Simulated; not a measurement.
# Co2Ge4Gd4, r2SCAN +U: a self-consistent calculation at fixed positions

Program: an electronic-structure code (development build), plane waves with its own PAW datasets. The cell is a known structure type with other elements put in, at an estimated volume. It was generated, and needn't be a real material.

## Input

Lengths are in Å, energies in eV and positions fractional. Keys for the starting density, mixing and convergence are left out.

```yaml
crystal:
  lattice:
    - [0.0, 5.71065075, 0.0]
    - [5.08700739, -2.85532487, 0.0]
    - [1.98443541, 0.0, -7.54865475]
  atoms:
    - { symbol: Co, position: [0.1636, 0.0, 0.25], spin: 3.0 }
    - { symbol: Co, position: [0.8364, 0.0, 0.75], spin: 3.0 }
    - { symbol: Ge, position: [0.268, 0.277, 0.5016] }
    - { symbol: Ge, position: [0.991, 0.723, 0.9984] }
    - { symbol: Ge, position: [0.732, 0.723, 0.4984] }
    - { symbol: Ge, position: [0.009, 0.277, 0.0016] }
    - { symbol: Gd, position: [0.48513, 0.71052, 0.14741], spin: 7.0 }
    - { symbol: Gd, position: [0.77461, 0.28948, 0.35259], spin: 7.0 }
    - { symbol: Gd, position: [0.51487, 0.28948, 0.85259], spin: 7.0 }
    - { symbol: Gd, position: [0.22539, 0.71052, 0.64741], spin: 7.0 }
kpoints:
  mp_grid: { grid: [4, 4, 3], shift: [0.0, 0.5, 0.5] }
magnetization:
  spin_polarized: true
scf:
  occupations: { method: fermi_dirac }
  lower_state_search: full
hamiltonian:
  pseudopotentials: { kind: paw }
  xc: r2scan
  hubbard:
    projectors: all-electron-ortho-atomic
    sites:
      - { species: Co, l: d, u_eff: 3.58 }
      - { species: Gd, l: f, u_eff: 5.23 }
basis:
  ecutwfc: 500
```

## Result

- Free energy: -64862.9253 eV per cell, -6486.2925 eV per atom (its zero depends on the PAW datasets)
- Energy extrapolated to zero smearing: -64862.8669 eV per cell
- Valence electrons: 162
- k-points at the start of the run: 24 (the crystal's symmetry wasn't imposed)
- Spin: collinear
- Total spin moment of the cell: about 26.2 μB

Electrons near each atom are the smooth valence density's integral over a sphere (radii in Å: Co 1.39, Ge 1.40, Gd 1.40). The spheres may overlap, only waves up to 11 Å⁻¹ are summed, and the values aren't ionic charges. The spin moments are the program's own, from other spheres that don't overlap.

| Atom | Electrons | Spin moment, μB |
|---|---|---|
| Co 1 | 16.25 | -1.98 |
| Co 2 | 16.25 | -1.94 |
| Ge 3 | 13.08 | -0.04 |
| Ge 4 | 13.08 | -0.04 |
| Ge 5 | 13.08 | -0.05 |
| Ge 6 | 13.08 | -0.05 |
| Gd 7 | 15.69 | 7.24 |
| Gd 8 | 15.69 | 7.24 |
| Gd 9 | 15.70 | 7.25 |
| Gd 10 | 15.70 | 7.25 |

Long-wave Fourier components of the smooth valence density, as its integral over the cell times exp(-iG·r), in electrons:

| h k l | d, Å | Re | Im |
|---|---|---|---|
| 1 0 0 | 4.939 | 12.9 | -0.01 |
| 1 -1 0 | 4.939 | 12.9 | -0.01 |
| 0 1 0 | 4.920 | 8.06 | 0.00 |
| 1 0 1 | 4.398 | 1.63 | 0.01 |
| 1 -1 -1 | 4.398 | -1.63 | -0.01 |
| 1 0 -1 | 3.911 | 13.2 | -0.01 |
| 1 -1 1 | 3.911 | -13.2 | 0.01 |
| 0 0 2 | 3.774 | 2.17 | 0.00 |
| 0 1 2 | 3.448 | 11.3 | 0.00 |
| 1 0 2 | 3.203 | -13.6 | -0.02 |
| 1 -1 -2 | 3.203 | -13.6 | -0.02 |
| 1 1 1 | 2.879 | -35.5 | 0.02 |
| 1 -2 -1 | 2.879 | 35.5 | -0.02 |
| 2 -1 0 | 2.855 | -16.1 | 0.01 |

This state isn't known to be the ground state.
